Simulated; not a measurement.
# Cd2, PBE: a self-consistent calculation at fixed positions

Program: an electronic-structure code (development build), plane waves with its own PAW datasets. The cell is a known structure type with other elements put in, then strained and with its atoms displaced. It was generated, and needn't be a real material.

## Input

Lengths are in Å, energies in eV and positions fractional. Keys for the starting density, mixing and convergence are left out.

```yaml
crystal:
  lattice:
    - [1.491865, 2.68647, -0.019536]
    - [-1.596137, 2.746672, 0.024103]
    - [-0.081007, 0.004894, 5.812842]
  atoms:
    - { symbol: Cd, position: [0.529243, 0.207949, 0.319951] }
    - { symbol: Cd, position: [0.525698, 0.745441, 0.703758] }
kpoints:
  mp_grid: { grid: [7, 7, 3], shift: [0.5, 0.0, 0.0] }
magnetization:
  spin_polarized: false
scf:
  occupations: { method: fermi_dirac }
  lower_state_search: "off"
hamiltonian:
  pseudopotentials: { kind: paw }
  xc: pbe
basis:
  ecutwfc: 420
```

## Result

- Free energy: -16508.3889 eV per cell, -8254.1944 eV per atom (its zero depends on the PAW datasets)
- Energy extrapolated to zero smearing: -16508.3771 eV per cell
- Valence electrons: 40
- k-points at the start of the run: 74
- Spin: not polarised

Electrons near each atom are the smooth valence density's integral over a sphere (radii in Å: Cd 1.40). The spheres may overlap, only waves up to 11 Å⁻¹ are summed, and the values aren't ionic charges.

| Atom | Electrons |
|---|---|
| Cd 1 | 18.76 |
| Cd 2 | 18.76 |

Long-wave Fourier components of the smooth valence density, as its integral over the cell times exp(-iG·r), in electrons:

| h k l | d, Å | Re | Im |
|---|---|---|---|
| 0 0 1 | 5.811 | -12.6 | 0.94 |
| 0 0 2 | 2.906 | -19.3 | 2.90 |
| 0 1 0 | 2.728 | 2.93 | 0.43 |
| 1 1 0 | 2.715 | -2.67 | 0.07 |
| 1 0 0 | 2.639 | -24.0 | 4.19 |
| 0 1 1 | 2.494 | -22.5 | -1.62 |
| 1 1 1 | 2.461 | 22.1 | -2.23 |
| 1 1 -1 | 2.459 | -20.4 | -0.98 |
| 0 1 -1 | 2.446 | 19.7 | 4.42 |
| 1 0 -1 | 2.425 | 7.88 | -0.78 |
| 1 0 1 | 2.382 | 8.00 | -2.02 |
| 0 1 2 | 2.014 | 10.7 | -0.03 |
| 1 1 2 | 1.985 | -10.5 | 1.87 |
| 1 1 -2 | 1.983 | 13.5 | 1.66 |

This state isn't known to be the ground state.
